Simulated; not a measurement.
# CdF, HSE06: a self-consistent calculation at fixed positions

Program: an electronic-structure code (development build), plane waves with its own PAW datasets. The cell is a known structure type with other elements put in, at an estimated volume. It was generated, and needn't be a real material.

## Input

Lengths are in Å, energies in eV and positions fractional. Keys for the starting density, mixing and convergence are left out.

```yaml
crystal:
  lattice:
    - [0.0, 2.413435, 2.413435]
    - [2.413435, 0.0, 2.413435]
    - [2.413435, 2.413435, 0.0]
  atoms:
    - { symbol: Cd, position: [0.0, 0.0, 0.0] }
    - { symbol: F, position: [0.5, 0.5, 0.5] }
kpoints:
  mp_grid: { grid: [4, 4, 4], shift: [0, 0, 0] }
magnetization:
  spin_polarized: false
scf:
  occupations: { method: gaussian, width: 0.0152 }
hamiltonian:
  pseudopotentials: { kind: paw }
  xc: hse06
basis:
  ecutwfc: 420
```

## Result

The hybrid ran on the mesh above. Its free energy and density were then corrected to a 6×6×6 mesh, by adding the change that a PBE run showed between the two meshes.

- Free energy: -9065.5080 eV per cell, -4532.7540 eV per atom (its zero depends on the PAW datasets)
- Valence electrons: 27
- k-points at the start of the run: 8
- Spin: not polarised

Electrons near each atom are the smooth valence density's integral over a sphere (radii in Å: Cd 1.40, F 0.96). The spheres may overlap, only waves up to 11 Å⁻¹ are summed, and the values aren't ionic charges.

| Atom | Electrons |
|---|---|
| Cd 1 | 18.59 |
| F 2 | 6.75 |

Long-wave Fourier components of the smooth valence density, as its integral over the cell times exp(-iG·r), in electrons:

| h k l | d, Å | Re | Im |
|---|---|---|---|
| 0 0 1 | 2.787 | 7.53 | 0.00 |
| 0 1 0 | 2.787 | 7.53 | 0.00 |
| 1 0 0 | 2.787 | 7.53 | 0.00 |
| 1 1 1 | 2.787 | 7.53 | 0.00 |
| 0 1 1 | 2.413 | 16.1 | 0.00 |
| 1 0 1 | 2.413 | 16.1 | 0.00 |
| 1 1 0 | 2.413 | 16.1 | 0.00 |
| 0 1 -1 | 1.707 | 10.7 | 0.00 |
| 1 0 -1 | 1.707 | 10.7 | 0.00 |
| 1 1 2 | 1.707 | 10.7 | 0.00 |
| 1 2 1 | 1.707 | 10.7 | 0.00 |
| 1 -1 0 | 1.707 | 10.7 | 0.00 |
| 2 1 1 | 1.707 | 10.7 | 0.00 |
| 0 1 2 | 1.455 | 3.06 | 0.00 |

This state isn't known to be the ground state.
